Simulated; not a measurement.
# Te2Pt2HoZn, r2SCAN: a self-consistent calculation at fixed positions

Program: an electronic-structure code (development build), plane waves with its own PAW datasets. The cell is a stack of two films. It was generated, and needn't be a real material.

## Input

Lengths are in Å, energies in eV and positions fractional. Keys for the starting density, mixing and convergence are left out.

```yaml
crystal:
  lattice:
    - [4.308127, -0.098505, 0.049061]
    - [-2.06822, -3.937313, 0.037458]
    - [0.090004, -0.13131, 8.282655]
  atoms:
    - { symbol: Te, position: [0.583171, 0.35538, 0.575085] }
    - { symbol: Te, position: [0.923475, 0.997736, 0.313688] }
    - { symbol: Pt, position: [0.593742, 0.356795, 0.061759] }
    - { symbol: Pt, position: [0.239663, 0.663824, 0.200056] }
    - { symbol: Ho, position: [0.104909, 0.434047, 0.874629], spin: 4.0 }
    - { symbol: Zn, position: [0.795331, 0.762915, 0.710247] }
kpoints:
  mp_grid: { grid: [5, 5, 2], shift: [0.5, 0.0, 0.5] }
magnetization:
  spin_polarized: true
scf:
  occupations: { method: methfessel_paxton, width: 0.0489 }
hamiltonian:
  pseudopotentials: { kind: paw }
  xc: r2scan
basis:
  ecutwfc: 500
```

## Result

- Free energy: -53719.8469 eV per cell, -8953.3078 eV per atom (its zero depends on the PAW datasets)
- Energy extrapolated to zero smearing: -53719.8471 eV per cell
- Valence electrons: 101
- k-points at the start of the run: 25
- Spin: collinear
- Total spin moment of the cell: about 3.9 μB

Electrons near each atom are the smooth valence density's integral over a sphere (radii in Å: Te 1.40, Pt 1.40, Ho 1.40, Zn 1.40). The spheres may overlap, only waves up to 11 Å⁻¹ are summed, and the values aren't ionic charges. The spin moments are the program's own, from other spheres that don't overlap.

| Atom | Electrons | Spin moment, μB |
|---|---|---|
| Te 1 | 14.49 | -0.01 |
| Te 2 | 14.03 | -0.01 |
| Pt 3 | 17.05 | 0.00 |
| Pt 4 | 17.03 | 0.00 |
| Ho 5 | 18.92 | 3.90 |
| Zn 6 | 11.96 | -0.01 |

Long-wave Fourier components of the smooth valence density, as its integral over the cell times exp(-iG·r), in electrons:

| h k l | d, Å | Re | Im |
|---|---|---|---|
| 0 0 1 | 8.278 | 12.8 | -4.37 |
| 0 0 2 | 4.139 | -11.0 | -7.31 |
| 0 1 0 | 3.982 | -24.6 | -4.74 |
| 1 0 0 | 3.858 | 4.99 | 4.71 |
| 1 -1 0 | 3.719 | 2.88 | -1.55 |
| 0 1 1 | 3.632 | -11.4 | -17.7 |
| 0 1 -1 | 3.546 | -23.2 | 7.95 |
| 1 0 1 | 3.543 | -6.34 | -11.6 |
| 1 0 -1 | 3.453 | 11.9 | -13.5 |
| 1 -1 1 | 3.397 | -11.8 | 13.0 |
| 1 -1 -1 | 3.387 | -16.7 | 1.57 |
| 0 1 2 | 2.915 | -7.63 | -18.2 |
| 1 0 2 | 2.871 | -8.67 | 32.3 |
| 0 1 -2 | 2.827 | -13.1 | -30.4 |

This state isn't known to be the ground state. An open f shell has many self-consistent states, and a run often ends in a higher one.
